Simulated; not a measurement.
# Zr2S2Ge2H, PBE: a self-consistent calculation at fixed positions

Program: an electronic-structure code (development build), plane waves with its own PAW datasets. The cell is a crystal's, with a point defect. It was generated, and needn't be a real material.

## Input

Lengths are in Å, energies in eV and positions fractional. Keys for the starting density, mixing and convergence are left out.

```yaml
crystal:
  lattice:
    - [3.704234, 0.013966, 0.00936]
    - [0.013966, 3.801129, -0.006511]
    - [0.020701, -0.014399, 8.105865]
  atoms:
    - { symbol: Zr, position: [0.970003, 0.476041, 0.277793] }
    - { symbol: Zr, position: [0.522052, 0.946712, 0.728439] }
    - { symbol: S, position: [0.946403, 0.491859, 0.609763] }
    - { symbol: S, position: [0.532044, 0.980047, 0.374488] }
    - { symbol: Ge, position: [0.075087, 0.02268, 0.006898] }
    - { symbol: Ge, position: [0.473407, 0.480539, 0.021005] }
    - { symbol: H, position: [0.539576, 0.975483, 0.122524] }
kpoints:
  mp_grid: { grid: [5, 5, 3], shift: [0.0, 0.0, 0.0] }
magnetization:
  spin_polarized: false
scf:
  occupations: { method: fermi_dirac }
  lower_state_search: "off"
hamiltonian:
  pseudopotentials: { kind: paw }
  xc: pbe
basis:
  ecutwfc: 420
```

## Result

- Free energy: -18781.4099 eV per cell, -2683.0586 eV per atom (its zero depends on the PAW datasets)
- Energy extrapolated to zero smearing: -18781.3522 eV per cell
- Valence electrons: 65
- k-points at the start of the run: 38
- Spin: not polarised

Electrons near each atom are the smooth valence density's integral over a sphere (radii in Å: Zr 1.40, S 1.32, Ge 1.40, H 0.66). The spheres may overlap, only waves up to 11 Å⁻¹ are summed, and the values aren't ionic charges.

| Atom | Electrons |
|---|---|
| Zr 1 | 10.03 |
| Zr 2 | 9.91 |
| S 3 | 5.40 |
| S 4 | 5.41 |
| Ge 5 | 13.31 |
| Ge 6 | 13.32 |
| H 7 | 0.58 |

Long-wave Fourier components of the smooth valence density, as the integral over the cell of the density times exp(-iG·r), in electrons:

| h k l | d, Å | Re | Im |
|---|---|---|---|
| 0 0 1 | 8.106 | 15.7 | -3.28 |
| 0 0 2 | 4.053 | 7.82 | -4.01 |
| 0 1 0 | 3.801 | 0.28 | -1.16 |
| 1 0 0 | 3.704 | -1.88 | -2.21 |
| 0 1 -1 | 3.446 | 4.09 | -12.1 |
| 0 1 1 | 3.437 | -1.95 | 6.13 |
| 1 0 1 | 3.376 | -1.94 | -15.4 |
| 1 0 -1 | 3.362 | -1.53 | -0.43 |
| 0 1 -2 | 2.777 | -0.05 | -5.80 |
| 0 1 2 | 2.768 | -0.01 | -0.92 |
| 1 0 2 | 2.741 | -0.52 | -6.05 |
| 1 0 -2 | 2.727 | 0.39 | -8.22 |
| 0 0 3 | 2.702 | 23.9 | -4.98 |
| 1 1 0 | 2.663 | 1.67 | -5.92 |

This state isn't known to be the ground state.
